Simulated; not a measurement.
# Zn2K3S7, PBE: a self-consistent calculation at fixed positions

Program: an electronic-structure code (development build), plane waves with its own PAW datasets. The cell is a known structure type with other elements put in, then strained and with its atoms displaced. It was generated, and needn't be a real material.

## Input

Lengths are in Å, energies in eV and positions fractional. Keys for the starting density, mixing and convergence are left out.

```yaml
crystal:
  lattice:
    - [0.042945, 4.268629, 0.038752]
    - [4.393625, 0.042945, 0.02845]
    - [2.143993, 2.054591, -11.316476]
  atoms:
    - { symbol: Zn, position: [0.11157, 0.074776, 0.80552] }
    - { symbol: Zn, position: [0.910416, 0.891307, 0.181341] }
    - { symbol: K, position: [0.506876, 0.537469, 0.99424] }
    - { symbol: S, position: [0.00935, 0.024733, 0.995477] }
    - { symbol: S, position: [0.154254, 0.17635, 0.624086] }
    - { symbol: S, position: [0.798214, 0.832867, 0.370763] }
    - { symbol: K, position: [0.307789, 0.312867, 0.385484] }
    - { symbol: K, position: [0.725336, 0.71251, 0.617201] }
    - { symbol: S, position: [0.595879, 0.086077, 0.823775] }
    - { symbol: S, position: [0.101407, 0.576357, 0.809544] }
    - { symbol: S, position: [0.415101, 0.922052, 0.185156] }
    - { symbol: S, position: [0.924633, 0.391336, 0.188948] }
kpoints:
  mp_grid: { grid: [4, 4, 2], shift: [0.0, 0.5, 0.0] }
magnetization:
  spin_polarized: false
scf:
  occupations: { method: gaussian, width: 0.0284 }
  lower_state_search: "off"
hamiltonian:
  pseudopotentials: { kind: paw }
  xc: pbe
basis:
  ecutwfc: 420
```

## Result

- Free energy: -17562.4248 eV per cell, -1463.5354 eV per atom (its zero depends on the PAW datasets)
- Energy extrapolated to zero smearing: -17562.4231 eV per cell
- Valence electrons: 93
- k-points at the start of the run: 16
- Spin: not polarised

Electrons near each atom are the smooth valence density's integral over a sphere (radii in Å: Zn 1.40, K 1.40, S 1.32). The spheres may overlap, only waves up to 11 Å⁻¹ are summed, and the values aren't ionic charges.

| Atom | Electrons |
|---|---|
| Zn 1 | 12.79 |
| Zn 2 | 12.73 |
| K 3 | 8.01 |
| S 4 | 5.45 |
| S 5 | 5.45 |
| S 6 | 5.34 |
| K 7 | 7.97 |
| K 8 | 7.98 |
| S 9 | 5.46 |
| S 10 | 5.41 |
| S 11 | 5.45 |
| S 12 | 5.39 |

Long-wave Fourier components of the smooth valence density, as its integral over the cell times exp(-iG·r), in electrons:

| h k l | d, Å | Re | Im |
|---|---|---|---|
| 0 0 1 | 11.348 | 11.3 | 0.70 |
| 0 0 2 | 5.674 | -14.5 | -0.21 |
| 0 1 0 | 4.323 | 14.0 | 1.99 |
| 0 1 1 | 4.302 | 10.6 | 2.57 |
| 1 0 0 | 4.208 | 13.3 | -0.51 |
| 1 0 1 | 4.181 | 10.5 | 0.51 |
| 0 1 -1 | 3.820 | -1.49 | 0.47 |
| 0 0 3 | 3.783 | -8.41 | -0.58 |
| 0 1 2 | 3.778 | -1.53 | -0.93 |
| 1 0 -1 | 3.746 | -3.99 | -1.09 |
| 1 0 2 | 3.689 | -1.58 | -2.68 |
| 0 1 -2 | 3.177 | -24.1 | 1.31 |
| 1 0 -2 | 3.137 | -24.6 | 4.99 |
| 0 1 3 | 3.137 | -23.2 | -1.02 |

This state isn't known to be the ground state.
